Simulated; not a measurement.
# Fe2N6C6Na2, a composed functional: a self-consistent calculation at fixed positions

Program: an electronic-structure code (development build), plane waves with its own PAW datasets. The cell is a known structure type with other elements put in, then strained and with its atoms displaced. It was generated, and needn't be a real material.

## Input

Lengths are in Å, energies in eV and positions fractional. Keys for the starting density, mixing and convergence are left out.

```yaml
crystal:
  lattice:
    - [6.614735, 0.06465, 0.15863]
    - [-3.251379, 5.867749, -0.007101]
    - [-3.1348, 2.015269, 6.36554]
  atoms:
    - { symbol: Fe, position: [0.998728, 0.997456, 0.003335] }
    - { symbol: Fe, position: [0.49938, 0.500946, 0.500082] }
    - { symbol: "N", position: [0.439114, 0.273488, 0.309822] }
    - { symbol: "N", position: [0.730108, 0.852673, 0.312643] }
    - { symbol: "N", position: [0.148607, 0.567384, 0.308933] }
    - { symbol: "N", position: [0.564937, 0.724374, 0.691477] }
    - { symbol: "N", position: [0.274355, 0.145612, 0.691295] }
    - { symbol: "N", position: [0.850868, 0.433857, 0.689576] }
    - { symbol: C, position: [0.286286, 0.177251, 0.181235] }
    - { symbol: C, position: [0.818378, 0.928786, 0.180315] }
    - { symbol: C, position: [0.075805, 0.714437, 0.175227] }
    - { symbol: C, position: [0.708792, 0.817757, 0.81794] }
    - { symbol: C, position: [0.183246, 0.072027, 0.823605] }
    - { symbol: C, position: [0.93125, 0.293658, 0.820831] }
    - { symbol: Na, position: [0.196352, 0.808831, 0.58277] }
    - { symbol: Na, position: [0.810952, 0.189942, 0.419475] }
kpoints:
  mp_grid: { grid: [3, 3, 3], shift: [0.5, 0.5, 0.5] }
magnetization:
  spin_polarized: false
scf:
  occupations: { method: fermi_dirac }
  lower_state_search: "off"
hamiltonian:
  pseudopotentials: { kind: paw }
  xc: { exchange: pbe, correlation: pbe }
basis:
  ecutwfc: 420
```

## Result

- Free energy: -15740.5344 eV per cell, -983.7834 eV per atom (its zero depends on the PAW datasets)
- Energy extrapolated to zero smearing: -15740.4880 eV per cell
- Valence electrons: 104
- k-points at the start of the run: 14
- Spin: not polarised

Electrons near each atom are the smooth valence density's integral over a sphere (radii in Å: Fe 1.40, N 1.02, C 1.06, Na 1.40). The spheres may overlap, only waves up to 11 Å⁻¹ are summed, and the values aren't ionic charges.

| Atom | Electrons |
|---|---|
| Fe 1 | 17.01 |
| Fe 2 | 15.03 |
| N 3 | 5.19 |
| N 4 | 5.42 |
| N 5 | 5.30 |
| N 6 | 5.28 |
| N 7 | 5.38 |
| N 8 | 5.32 |
| C 9 | 4.35 |
| C 10 | 4.78 |
| C 11 | 4.56 |
| C 12 | 4.47 |
| C 13 | 4.70 |
| C 14 | 4.58 |
| Na 15 | 8.21 |
| Na 16 | 8.21 |

Long-wave Fourier components of the smooth valence density, as its integral over the cell times exp(-iG·r), in electrons:

| h k l | d, Å | Re | Im |
|---|---|---|---|
| 0 0 1 | 6.414 | -15.1 | -0.17 |
| 1 0 0 | 5.647 | 8.74 | -0.09 |
| 0 1 0 | 5.601 | 9.06 | 0.46 |
| 1 -1 -1 | 5.440 | 8.10 | -0.14 |
| 0 1 1 | 5.083 | 25.0 | -0.38 |
| 1 -1 0 | 4.982 | 25.3 | 0.06 |
| 1 0 -1 | 4.860 | 24.9 | 0.47 |
| 1 0 1 | 3.807 | 27.7 | -0.63 |
| 0 1 -1 | 3.684 | 27.0 | 0.64 |
| 1 -1 -2 | 3.629 | 27.6 | 0.36 |
| 1 1 0 | 3.407 | 24.3 | -0.13 |
| 1 -2 -1 | 3.352 | 23.7 | -0.07 |
| 2 -1 -1 | 3.304 | 23.6 | -0.08 |
| 0 1 2 | 3.259 | 13.8 | -0.30 |

This state isn't known to be the ground state.
